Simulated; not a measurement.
# Sc2I8, PBE: a self-consistent calculation at fixed positions

Program: an electronic-structure code (development build), plane waves with its own PAW datasets. The cell is a known structure type with other elements put in, at an estimated volume. It was generated, and needn't be a real material.

## Input

Lengths are in Å, energies in eV and positions fractional. Keys for the starting density, mixing and convergence are left out.

```yaml
crystal:
  lattice:
    - [-4.807028, 4.807028, 4.261569]
    - [4.807028, -4.807028, 4.261569]
    - [4.807028, 4.807028, -4.261569]
  atoms:
    - { symbol: Sc, position: [0.0, 0.0, 0.0] }
    - { symbol: Sc, position: [0.75, 0.25, 0.5] }
    - { symbol: I, position: [0.195, 0.917, 0.278] }
    - { symbol: I, position: [0.667, 0.889, 0.222] }
    - { symbol: I, position: [0.639, 0.917, 0.722] }
    - { symbol: I, position: [0.667, 0.445, 0.778] }
    - { symbol: I, position: [0.555, 0.333, 0.222] }
    - { symbol: I, position: [0.083, 0.805, 0.722] }
    - { symbol: I, position: [0.111, 0.333, 0.778] }
    - { symbol: I, position: [0.083, 0.361, 0.278] }
kpoints:
  mp_grid: { grid: [3, 3, 3], shift: [0.5, 0.5, 0.5] }
magnetization:
  spin_polarized: false
scf:
  occupations: { method: gaussian, width: 0.07 }
  lower_state_search: "off"
hamiltonian:
  pseudopotentials: { kind: paw }
  xc: pbe
basis:
  ecutwfc: 420
```

## Result

- Free energy: -64382.2416 eV per cell, -6438.2242 eV per atom (its zero depends on the PAW datasets)
- Energy extrapolated to zero smearing: -64382.2100 eV per cell
- Valence electrons: 158
- k-points at the start of the run: 6
- Spin: not polarised

Electrons near each atom are the smooth valence density's integral over a sphere (radii in Å: Sc 1.40, I 1.40). The spheres may overlap, only waves up to 11 Å⁻¹ are summed, and the values aren't ionic charges.

| Atom | Electrons |
|---|---|
| Sc 1 | 9.47 |
| Sc 2 | 9.47 |
| I 3 | 15.07 |
| I 4 | 15.07 |
| I 5 | 15.07 |
| I 6 | 15.07 |
| I 7 | 15.07 |
| I 8 | 15.07 |
| I 9 | 15.07 |
| I 10 | 15.07 |

Long-wave Fourier components of the smooth valence density, as its integral over the cell times exp(-iG·r), in electrons:

| h k l | d, Å | Re | Im |
|---|---|---|---|
| 0 1 0 | 6.378 | 13.2 | -13.2 |
| 0 1 -1 | 6.378 | 13.2 | 13.2 |
| 1 0 0 | 6.378 | 13.2 | 13.2 |
| 1 0 -1 | 6.378 | 13.2 | -13.2 |
| 1 -1 1 | 4.807 | 19.7 | 0.00 |
| 1 -1 -1 | 4.807 | 19.7 | 0.00 |
| 2 -1 -1 | 3.839 | -6.74 | -6.74 |
| 2 -1 0 | 3.839 | -6.74 | 6.74 |
| 0 1 1 | 3.839 | -6.74 | -6.74 |
| 0 1 -2 | 3.839 | -6.74 | 6.74 |
| 1 0 1 | 3.839 | -6.74 | 6.74 |
| 1 0 -2 | 3.839 | -6.74 | -6.74 |
| 1 -2 0 | 3.839 | -6.74 | 6.74 |
| 1 -2 1 | 3.839 | -6.74 | -6.74 |

This state isn't known to be the ground state.
